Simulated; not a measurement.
# Si2Cu2Lu2, PBE: a self-consistent calculation at fixed positions

Program: an electronic-structure code (development build), plane waves with its own PAW datasets. The cell is strained, with displaced atoms. It was generated, and needn't be a real material.

## Input

Lengths are in Å, energies in eV and positions fractional. Keys for the starting density, mixing and convergence are left out.

```yaml
crystal:
  lattice:
    - [2.06838, 3.583992, 0.000267]
    - [-2.070104, 3.584987, -4.4e-05]
    - [0.000531, 0.000219, 7.061791]
  atoms:
    - { symbol: Si, position: [0.370865, 0.309808, 0.729405] }
    - { symbol: Si, position: [0.614139, 0.699771, 0.208181] }
    - { symbol: Cu, position: [0.354053, 0.331937, 0.260633] }
    - { symbol: Cu, position: [0.656339, 0.690962, 0.735096] }
    - { symbol: Lu, position: [0.0173, 0.051437, 0.019217] }
    - { symbol: Lu, position: [0.984826, 0.989801, 0.50929] }
kpoints:
  mp_grid: { grid: [5, 5, 3], shift: [0.0, 0.0, 0.5] }
magnetization:
  spin_polarized: false
scf:
  occupations: { method: methfessel_paxton, width: 0.1441 }
  lower_state_search: "off"
hamiltonian:
  pseudopotentials: { kind: paw }
  xc: pbe
basis:
  ecutwfc: 420
```

## Result

- Free energy: -43989.5848 eV per cell, -7331.5975 eV per atom (its zero depends on the PAW datasets)
- Energy extrapolated to zero smearing: -43989.5847 eV per cell
- Valence electrons: 96
- k-points at the start of the run: 38
- Spin: not polarised

Electrons near each atom are the smooth valence density's integral over a sphere (radii in Å: Si 1.40, Cu 1.40, Lu 1.40). The spheres may overlap, only waves up to 11 Å⁻¹ are summed, and the values aren't ionic charges.

| Atom | Electrons |
|---|---|
| Si 1 | 3.57 |
| Si 2 | 3.64 |
| Cu 3 | 18.86 |
| Cu 4 | 18.87 |
| Lu 5 | 23.01 |
| Lu 6 | 22.95 |

Long-wave Fourier components of the smooth valence density, as the integral over the cell of the density times exp(-iG·r), in electrons:

| h k l | d, Å | Re | Im |
|---|---|---|---|
| 0 0 1 | 7.062 | -2.58 | -1.39 |
| 0 1 0 | 3.585 | 22.2 | -3.79 |
| 1 1 0 | 3.584 | 19.3 | -3.37 |
| 1 0 0 | 3.583 | 16.8 | 0.23 |
| 0 0 2 | 3.531 | 3.08 | -8.86 |
| 0 1 -1 | 3.197 | 25.2 | -7.54 |
| 0 1 1 | 3.196 | -25.3 | -5.79 |
| 1 1 1 | 3.196 | 22.1 | -14.2 |
| 1 1 -1 | 3.196 | -22.9 | -6.83 |
| 1 0 1 | 3.196 | -21.7 | -3.84 |
| 1 0 -1 | 3.195 | 23.9 | -3.38 |
| 0 1 -2 | 2.516 | 37.7 | 0.68 |
| 1 1 2 | 2.515 | 36.4 | -9.46 |
| 0 1 2 | 2.515 | 43.6 | -9.44 |

This state isn't known to be the ground state.
